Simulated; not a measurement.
# Pd2Cu4O8Li2, PBE +U: a self-consistent calculation at fixed positions

Program: an electronic-structure code (development build), plane waves with its own PAW datasets. The cell is a known structure type with other elements put in, at an estimated volume. It was generated, and needn't be a real material.

## Input

Lengths are in Å, energies in eV and positions fractional. Keys for the starting density, mixing and convergence are left out.

```yaml
crystal:
  lattice:
    - [6.45436512, 0.0, 0.0]
    - [0.0, 6.45436512, 0.0]
    - [0.0, 0.0, 4.0679615]
  atoms:
    - { symbol: Pd, position: [0.25, 0.25, 0.4956], spin: 1.0 }
    - { symbol: Pd, position: [0.75, 0.75, 0.5044], spin: 1.0 }
    - { symbol: Cu, position: [0.0, 0.0, 0.0], spin: 1.0 }
    - { symbol: Cu, position: [0.5, 0.0, 0.0], spin: -1.0 }
    - { symbol: Cu, position: [0.5, 0.5, 0.0], spin: -1.0 }
    - { symbol: Cu, position: [0.0, 0.5, 0.0], spin: -1.0 }
    - { symbol: O, position: [0.25, 0.9778, 0.235] }
    - { symbol: O, position: [0.5222, 0.25, 0.235] }
    - { symbol: O, position: [0.25, 0.5222, 0.235] }
    - { symbol: O, position: [0.9778, 0.25, 0.235] }
    - { symbol: O, position: [0.75, 0.0222, 0.765] }
    - { symbol: O, position: [0.0222, 0.75, 0.765] }
    - { symbol: O, position: [0.75, 0.4778, 0.765] }
    - { symbol: O, position: [0.4778, 0.75, 0.765] }
    - { symbol: Li, position: [0.75, 0.25, 0.5] }
    - { symbol: Li, position: [0.25, 0.75, 0.5] }
kpoints:
  mp_grid: { grid: [3, 3, 5], shift: [0.0, 0.0, 0.0] }
magnetization:
  spin_polarized: true
scf:
  occupations: { method: fermi_dirac, width: 0.1027 }
hamiltonian:
  pseudopotentials: { kind: paw }
  xc: pbe
  hubbard:
    projectors: all-electron-ortho-atomic
    sites: [{ species: Cu, l: d, u_eff: 1.09 }]
basis:
  ecutwfc: 420
```

## Result

- Free energy: -45383.0110 eV per cell, -2836.4382 eV per atom (its zero depends on the PAW datasets)
- Energy extrapolated to zero smearing: -45382.7986 eV per cell
- Valence electrons: 166
- k-points at the start of the run: 16
- Spin: collinear
- Total spin moment of the cell: about 0.4 μB

Electrons near each atom are the smooth valence density's integral over a sphere (radii in Å: Pd 1.40, Cu 1.40, O 0.95, Li 1.40). The spheres may overlap, only waves up to 11 Å⁻¹ are summed, and the values aren't ionic charges. The spin moments are the program's own, from other spheres that don't overlap.

| Atom | Electrons | Spin moment, μB |
|---|---|---|
| Pd 1 | 17.43 | 0.08 |
| Pd 2 | 17.43 | 0.08 |
| Cu 3 | 19.52 | 0.14 |
| Cu 4 | 19.52 | -0.12 |
| Cu 5 | 19.52 | 0.14 |
| Cu 6 | 19.52 | -0.12 |
| O 7 | 5.66 | 0.02 |
| O 8 | 5.66 | 0.02 |
| O 9 | 5.66 | 0.02 |
| O 10 | 5.66 | 0.02 |
| O 11 | 5.66 | 0.02 |
| O 12 | 5.66 | 0.02 |
| O 13 | 5.66 | 0.02 |
| O 14 | 5.66 | 0.02 |
| Li 15 | 4.77 | 0.00 |
| Li 16 | 4.77 | 0.00 |

Long-wave Fourier components of the smooth valence density, as its integral over the cell times exp(-iG·r), in electrons:

| h k l | d, Å | Re | Im |
|---|---|---|---|
| 1 1 0 | 4.564 | -18.5 | 0.00 |
| 1 -1 0 | 4.564 | 18.5 | 0.00 |
| 0 0 1 | 4.068 | 36.0 | 0.00 |
| 0 1 1 | 3.442 | -17.0 | 0.00 |
| 0 1 -1 | 3.442 | 17.0 | 0.00 |
| 1 0 1 | 3.442 | -17.0 | 0.00 |
| 1 0 -1 | 3.442 | 17.0 | 0.00 |
| 0 2 0 | 3.227 | 30.3 | 0.00 |
| 2 0 0 | 3.227 | 30.3 | 0.00 |
| 1 1 1 | 3.037 | 19.8 | 0.00 |
| 1 1 -1 | 3.037 | 19.8 | 0.00 |
| 1 -1 1 | 3.037 | -19.8 | 0.00 |
| 1 -1 -1 | 3.037 | -19.8 | 0.00 |
| 0 2 1 | 2.528 | 76.3 | 0.00 |

This state isn't known to be the ground state.
